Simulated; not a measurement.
# NaBeH3, BLYP: a self-consistent calculation at fixed positions

Program: an electronic-structure code (development build), plane waves with its own PAW datasets. The cell matches entry 4343940 of the Crystallography Open Database, at 1.042 times its volume per atom.

## Input

Lengths are in Å, energies in eV and positions fractional. Keys for the starting density, mixing and convergence are left out.

```yaml
crystal:
  lattice:
    - [3.31089, 0.0, 0.0]
    - [0.0, 3.31089, 0.0]
    - [0.0, 0.0, 3.31089]
  atoms:
    - { symbol: Na, position: [0.5, 0.5, 0.5] }
    - { symbol: Be, position: [0.0, 0.0, 0.0] }
    - { symbol: H, position: [0.0, 0.0, 0.5] }
    - { symbol: H, position: [0.5, 0.0, 0.0] }
    - { symbol: H, position: [0.0, 0.5, 0.0] }
kpoints:
  mp_grid: { grid: [5, 5, 5], shift: [0.5, 0.5, 0.5] }
magnetization:
  spin_polarized: false
scf:
  occupations: { method: fermi_dirac, width: 0.0819 }
  lower_state_search: "off"
hamiltonian:
  pseudopotentials: { kind: paw }
  xc: blyp
basis:
  ecutwfc: 420
```

## Result

- Free energy: -1630.4660 eV per cell, -326.0932 eV per atom (its zero depends on the PAW datasets)
- Energy extrapolated to zero smearing: -1630.4660 eV per cell
- Valence electrons: 14
- k-points at the start of the run: 10
- Spin: not polarised

Electrons near each atom are the smooth valence density's integral over a sphere (radii in Å: Na 1.40, Be 1.31, H 0.66). The spheres may overlap, only waves up to 11 Å⁻¹ are summed, and the values aren't ionic charges.

| Atom | Electrons |
|---|---|
| Na 1 | 8.42 |
| Be 2 | 2.12 |
| H 3 | 0.73 |
| H 4 | 0.73 |
| H 5 | 0.73 |

Long-wave Fourier components of the smooth valence density, as its integral over the cell times exp(-iG·r), in electrons:

| h k l | d, Å | Re | Im |
|---|---|---|---|
| 0 0 1 | 3.311 | -5.43 | 0.00 |
| 0 1 0 | 3.311 | -5.43 | 0.00 |
| 1 0 0 | 3.311 | -5.43 | 0.00 |
| 0 1 1 | 2.341 | 5.46 | 0.00 |
| 0 1 -1 | 2.341 | 5.46 | 0.00 |
| 1 0 1 | 2.341 | 5.46 | 0.00 |
| 1 0 -1 | 2.341 | 5.46 | 0.00 |
| 1 1 0 | 2.341 | 5.46 | 0.00 |
| 1 -1 0 | 2.341 | 5.46 | 0.00 |
| 1 1 1 | 1.911 | -6.57 | 0.00 |
| 1 1 -1 | 1.911 | -6.57 | 0.00 |
| 1 -1 1 | 1.911 | -6.57 | 0.00 |
| 1 -1 -1 | 1.911 | -6.57 | 0.00 |
| 0 0 2 | 1.655 | 5.56 | 0.00 |

This state isn't known to be the ground state.
